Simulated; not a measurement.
# Zr2Cu2Si2, PBE: a self-consistent calculation at fixed positions

Program: an electronic-structure code (development build), plane waves with its own PAW datasets. The cell is a known structure type with other elements put in, then strained and with its atoms displaced. It was generated, and needn't be a real material.

## Input

Lengths are in Å, energies in eV and positions fractional. Keys for the starting density, mixing and convergence are left out.

```yaml
crystal:
  lattice:
    - [3.939123, -0.015996, -0.007304]
    - [-1.983415, 3.424156, -0.013432]
    - [-0.013963, -0.037714, 7.551195]
  atoms:
    - { symbol: Zr, position: [0.983374, 0.99979, 0.00136] }
    - { symbol: Zr, position: [0.951942, 0.986227, 0.497077] }
    - { symbol: Cu, position: [0.329548, 0.683451, 0.25047] }
    - { symbol: Cu, position: [0.68292, 0.311731, 0.760027] }
    - { symbol: Si, position: [0.309973, 0.651642, 0.722953] }
    - { symbol: Si, position: [0.623023, 0.332226, 0.260372] }
kpoints:
  mp_grid: { grid: [5, 5, 3], shift: [0.0, 0.0, 0.5] }
magnetization:
  spin_polarized: false
scf:
  occupations: { method: fermi_dirac }
  lower_state_search: "off"
hamiltonian:
  pseudopotentials: { kind: paw }
  xc: pbe
basis:
  ecutwfc: 420
```

## Result

- Free energy: -22892.9855 eV per cell, -3815.4976 eV per atom (its zero depends on the PAW datasets)
- Energy extrapolated to zero smearing: -22892.9373 eV per cell
- Valence electrons: 70
- k-points at the start of the run: 38
- Spin: not polarised

Electrons near each atom are the smooth valence density's integral over a sphere (radii in Å: Zr 1.40, Cu 1.40, Si 1.40). The spheres may overlap, only waves up to 11 Å⁻¹ are summed, and the values aren't ionic charges.

| Atom | Electrons |
|---|---|
| Zr 1 | 9.82 |
| Zr 2 | 9.97 |
| Cu 3 | 19.04 |
| Cu 4 | 19.02 |
| Si 5 | 3.71 |
| Si 6 | 3.70 |

Long-wave Fourier components of the smooth valence density, as its integral over the cell times exp(-iG·r), in electrons:

| h k l | d, Å | Re | Im |
|---|---|---|---|
| 0 0 1 | 7.551 | 0.30 | -0.36 |
| 0 0 2 | 3.775 | -20.4 | 1.86 |
| 1 -1 0 | 3.425 | -7.87 | 3.05 |
| 0 1 0 | 3.416 | -0.24 | 0.32 |
| 1 0 0 | 3.401 | -2.20 | 2.91 |
| 0 1 -1 | 3.124 | -25.4 | -1.69 |
| 1 -1 1 | 3.121 | 19.9 | -3.25 |
| 1 -1 -1 | 3.117 | -20.7 | 0.24 |
| 1 0 -1 | 3.110 | 24.5 | -1.53 |
| 0 1 1 | 3.101 | 25.0 | -1.37 |
| 1 0 1 | 3.091 | -24.4 | 1.17 |
| 0 1 -2 | 2.546 | 18.7 | 1.03 |
| 1 -1 2 | 2.539 | 28.3 | -0.48 |
| 1 0 -2 | 2.537 | 23.2 | 2.22 |

This state isn't known to be the ground state.
